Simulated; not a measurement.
# Li2S2H2, Hartree-Fock: a self-consistent calculation at fixed positions

Program: an electronic-structure code (development build), plane waves with its own PAW datasets. The cell is strained, with displaced atoms. It was generated, and needn't be a real material.

## Input

Lengths are in Å, energies in eV and positions fractional. Keys for the starting density, mixing and convergence are left out.

```yaml
crystal:
  lattice:
    - [-6.493454, -0.06537, -0.113848]
    - [0.021161, -2.705335, 2.647313]
    - [0.080814, 2.810643, 2.7546]
  atoms:
    - { symbol: Li, position: [0.499772, 0.499247, 0.503195] }
    - { symbol: Li, position: [0.000492, 0.496033, 0.49364] }
    - { symbol: S, position: [0.247383, 0.474027, 0.999884] }
    - { symbol: S, position: [0.75372, 0.995056, 0.481035] }
    - { symbol: H, position: [0.750562, 0.977437, 0.13285] }
    - { symbol: H, position: [0.250226, 0.130549, 0.984777] }
kpoints:
  mp_grid: { grid: [2, 3, 3], shift: [0, 0, 0] }
magnetization:
  spin_polarized: false
scf:
  occupations: { method: cold, width: 0.0167 }
hamiltonian:
  pseudopotentials: { kind: paw }
  xc: hf
basis:
  ecutwfc: 420
```

## Result

The hybrid ran on the mesh above. Its free energy and density were then corrected to a 3×5×5 mesh, by adding the change that a PBE run showed between the two meshes.

- Free energy: -2218.6329 eV per cell, -369.7722 eV per atom (its zero depends on the PAW datasets)
- Valence electrons: 20
- k-points at the start of the run: 10
- Spin: not polarised

Electrons near each atom are the smooth valence density's integral over a sphere (radii in Å: Li 1.40, S 1.32, H 0.66). The spheres may overlap, only waves up to 11 Å⁻¹ are summed, and the values aren't ionic charges.

| Atom | Electrons |
|---|---|
| Li 1 | 2.66 |
| Li 2 | 2.71 |
| S 3 | 5.60 |
| S 4 | 5.55 |
| H 5 | 0.74 |
| H 6 | 0.82 |

Long-wave Fourier components of the smooth valence density, as its integral over the cell times exp(-iG·r), in electrons:

| h k l | d, Å | Re | Im |
|---|---|---|---|
| 1 0 0 | 6.489 | 0.21 | -0.02 |
| 0 0 1 | 3.932 | -3.10 | -0.99 |
| 0 1 0 | 3.784 | -3.07 | -0.99 |
| 1 0 -1 | 3.425 | -1.02 | -6.69 |
| 1 0 1 | 3.305 | 0.93 | -6.59 |
| 1 -1 0 | 3.285 | 1.23 | 6.44 |
| 1 1 0 | 3.253 | -1.18 | 6.24 |
| 2 0 0 | 3.245 | -3.35 | 0.04 |
| 0 1 -1 | 2.756 | -0.36 | -0.14 |
| 0 1 1 | 2.698 | -0.02 | -1.44 |
| 1 1 -1 | 2.555 | -1.53 | -0.11 |
| 2 0 -1 | 2.554 | -4.13 | -0.73 |
| 1 -1 -1 | 2.524 | -0.03 | -0.11 |
| 1 -1 1 | 2.519 | 1.36 | 0.00 |

This state isn't known to be the ground state.
